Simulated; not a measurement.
# YKS2, RPBE: a self-consistent calculation at fixed positions

Program: an electronic-structure code (development build), plane waves with its own PAW datasets. The cell is a slab in vacuum. It was generated, and needn't be a real material.

## Input

Lengths are in Å, energies in eV and positions fractional. Keys for the starting density, mixing and convergence are left out.

```yaml
crystal:
  lattice:
    - [4.031393, 0.0, 0.0]
    - [-1.712777, -7.54145, 0.0]
    - [0.0, 0.0, 19.49417606]
  atoms:
    - { symbol: "Y", position: [0.620323, 0.480595, 0.47661841] }
    - { symbol: K, position: [0.433165, 0.94278, 0.56397234] }
    - { symbol: S, position: [0.323675, 0.677764, 0.43602766] }
    - { symbol: S, position: [0.084446, 0.236529, 0.53630424] }
kpoints:
  mp_grid: { grid: [5, 3, 1], shift: [0.0, 0.0, 0.0] }
magnetization:
  spin_polarized: false
scf:
  occupations: { method: fermi_dirac }
  lower_state_search: "off"
hamiltonian:
  pseudopotentials: { kind: paw }
  xc: rpbe
efield:
  axis: 3
  dipole_correction: true
  amplitude: -0.153
basis:
  ecutwfc: 420
```

## Result

- Free energy: -7212.9173 eV per cell, -1803.2293 eV per atom (its zero depends on the PAW datasets)
- Energy extrapolated to zero smearing: -7212.9168 eV per cell
- Valence electrons: 32
- k-points at the start of the run: 8
- Spin: not polarised

Electrons near each atom are the smooth valence density's integral over a sphere (radii in Å: Y 1.40, K 1.40, S 1.32). The spheres may overlap, only waves up to 11 Å⁻¹ are summed, and the values aren't ionic charges.

| Atom | Electrons |
|---|---|
| Y 1 | 8.92 |
| K 2 | 7.84 |
| S 3 | 5.44 |
| S 4 | 5.25 |

Long-wave Fourier components of the smooth valence density, as its integral over the cell times exp(-iG·r), in electrons:

| h k l | d, Å | Re | Im |
|---|---|---|---|
| 0 0 1 | 19.494 | -30.0 | 0.86 |
| 0 0 2 | 9.747 | 24.4 | -1.52 |
| 0 1 0 | 7.541 | -3.74 | 0.91 |
| 0 1 1 | 7.034 | 6.07 | 4.59 |
| 0 1 -1 | 7.034 | 1.79 | -5.55 |
| 0 0 3 | 6.498 | -16.8 | 1.82 |
| 0 1 2 | 5.965 | -8.17 | -9.77 |
| 0 1 -2 | 5.965 | -0.74 | 8.46 |
| 0 1 3 | 4.923 | 9.56 | 13.5 |
| 0 1 -3 | 4.923 | 0.74 | -9.35 |
| 0 0 4 | 4.873 | 9.07 | -1.64 |
| 0 1 4 | 4.093 | -10.1 | -15.2 |
| 0 1 -4 | 4.093 | -1.56 | 8.49 |
| 1 0 0 | 3.931 | -8.78 | -3.62 |

This state isn't known to be the ground state.
